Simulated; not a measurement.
# Gd4Pb2Rh4, r2SCAN: a self-consistent calculation at fixed positions

Program: an electronic-structure code (development build), plane waves with its own PAW datasets. The cell is a known structure type with other elements put in, at an estimated volume. It was generated, and needn't be a real material.

## Input

Lengths are in Å, energies in eV and positions fractional. Keys for the starting density, mixing and convergence are left out.

```yaml
crystal:
  lattice:
    - [7.950206, 0.0, 0.0]
    - [0.0, 7.950206, 0.0]
    - [0.0, 0.0, 3.734831]
  atoms:
    - { symbol: Gd, position: [0.1727, 0.6727, 0.5] }
    - { symbol: Gd, position: [0.3273, 0.1727, 0.5] }
    - { symbol: Gd, position: [0.8273, 0.3273, 0.5] }
    - { symbol: Gd, position: [0.6727, 0.8273, 0.5] }
    - { symbol: Pb, position: [0.0, 0.0, 0.0] }
    - { symbol: Pb, position: [0.5, 0.5, 0.0] }
    - { symbol: Rh, position: [0.3749, 0.8749, 0.0] }
    - { symbol: Rh, position: [0.1251, 0.3749, 0.0] }
    - { symbol: Rh, position: [0.6251, 0.1251, 0.0] }
    - { symbol: Rh, position: [0.8749, 0.6251, 0.0] }
kpoints:
  mp_grid: { grid: [3, 3, 5], shift: [0.5, 0.5, 0.5] }
magnetization:
  spin_polarized: false
scf:
  occupations: { method: fermi_dirac, width: 0.0181 }
  lower_state_search: standard
hamiltonian:
  pseudopotentials: { kind: paw }
  xc: r2scan
basis:
  ecutwfc: 500
```

## Result

- Free energy: -86861.5542 eV per cell, -8686.1554 eV per atom (its zero depends on the PAW datasets)
- Energy extrapolated to zero smearing: -86861.5397 eV per cell
- Valence electrons: 168
- k-points at the start of the run: 9
- Spin: not polarised

Electrons near each atom are the smooth valence density's integral over a sphere (radii in Å: Gd 1.40, Pb 1.40, Rh 1.40). The spheres may overlap, only waves up to 11 Å⁻¹ are summed, and the values aren't ionic charges.

| Atom | Electrons |
|---|---|
| Gd 1 | 15.86 |
| Gd 2 | 15.86 |
| Gd 3 | 15.86 |
| Gd 4 | 15.86 |
| Pb 5 | 12.06 |
| Pb 6 | 12.06 |
| Rh 7 | 16.23 |
| Rh 8 | 16.23 |
| Rh 9 | 16.23 |
| Rh 10 | 16.23 |

Long-wave Fourier components of the smooth valence density, as its integral over the cell times exp(-iG·r), in electrons:

| h k l | d, Å | Re | Im |
|---|---|---|---|
| 1 1 0 | 5.622 | -19.9 | 0.00 |
| 1 -1 0 | 5.622 | -19.9 | 0.00 |
| 0 2 0 | 3.975 | -9.91 | 0.00 |
| 2 0 0 | 3.975 | -9.91 | 0.00 |
| 0 0 1 | 3.735 | 19.2 | 0.00 |
| 1 2 0 | 3.555 | -0.33 | 0.00 |
| 1 -2 0 | 3.555 | 0.33 | 0.00 |
| 2 1 0 | 3.555 | 0.33 | 0.00 |
| 2 -1 0 | 3.555 | -0.33 | 0.00 |
| 1 1 1 | 3.111 | 2.88 | 0.00 |
| 1 1 -1 | 3.111 | 2.88 | 0.00 |
| 1 -1 1 | 3.111 | 2.88 | 0.00 |
| 1 -1 -1 | 3.111 | 2.88 | 0.00 |
| 2 2 0 | 2.811 | 26.7 | 0.00 |

This state isn't known to be the ground state.
